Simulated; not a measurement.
# HoH2, PBE: a self-consistent calculation at fixed positions

Program: an electronic-structure code (development build), plane waves with its own PAW datasets. The cell is strained, with displaced atoms. It was generated, and needn't be a real material.

## Input

Lengths are in Å, energies in eV and positions fractional. Keys for the starting density, mixing and convergence are left out.

```yaml
crystal:
  lattice:
    - [0.01991, 2.55692, 2.559033]
    - [2.585586, 0.019571, 2.559373]
    - [2.543729, 2.515403, 0.061428]
  atoms:
    - { symbol: Ho, position: [0.962301, 0.024416, 0.967811] }
    - { symbol: H, position: [0.235852, 0.252882, 0.262288] }
    - { symbol: H, position: [0.771142, 0.755808, 0.757215] }
kpoints:
  mp_grid: { grid: [6, 6, 6], shift: [0.5, 0.0, 0.5] }
magnetization:
  spin_polarized: false
scf:
  occupations: { method: fermi_dirac }
  lower_state_search: "off"
hamiltonian:
  pseudopotentials: { kind: paw }
  xc: pbe
basis:
  ecutwfc: 420
```

## Result

- Free energy: -11350.2655 eV per cell, -3783.4218 eV per atom (its zero depends on the PAW datasets)
- Energy extrapolated to zero smearing: -11349.9454 eV per cell
- Valence electrons: 23
- k-points at the start of the run: 108
- Spin: not polarised

Electrons near each atom are the smooth valence density's integral over a sphere (radii in Å: Ho 1.40, H 0.66). The spheres may overlap, only waves up to 11 Å⁻¹ are summed, and the values aren't ionic charges.

| Atom | Electrons |
|---|---|
| Ho 1 | 19.07 |
| H 2 | 0.72 |
| H 3 | 0.72 |

Long-wave Fourier components of the smooth valence density, as the integral over the cell of the density times exp(-iG·r), in electrons:

| h k l | d, Å | Re | Im |
|---|---|---|---|
| 1 1 1 | 2.967 | 12.8 | 3.80 |
| 1 0 0 | 2.937 | 13.2 | 3.13 |
| 0 1 0 | 2.937 | 13.3 | -2.04 |
| 0 0 1 | 2.873 | 12.9 | 2.64 |
| 0 1 1 | 2.554 | 10.7 | 0.71 |
| 1 1 0 | 2.527 | 10.5 | 1.07 |
| 1 0 1 | 2.526 | 9.45 | 5.21 |
| 1 2 1 | 1.819 | 9.10 | 0.98 |
| 2 1 1 | 1.809 | 7.98 | 4.01 |
| 1 -1 0 | 1.804 | 8.45 | 3.14 |
| 1 1 2 | 1.788 | 7.98 | 3.67 |
| 1 0 -1 | 1.775 | 8.84 | 0.31 |
| 0 1 -1 | 1.765 | 8.27 | -2.75 |
| 0 2 1 | 1.548 | 6.34 | -0.67 |

This state isn't known to be the ground state. Spin polarisation was switched off, and a magnetic state may lie much lower.
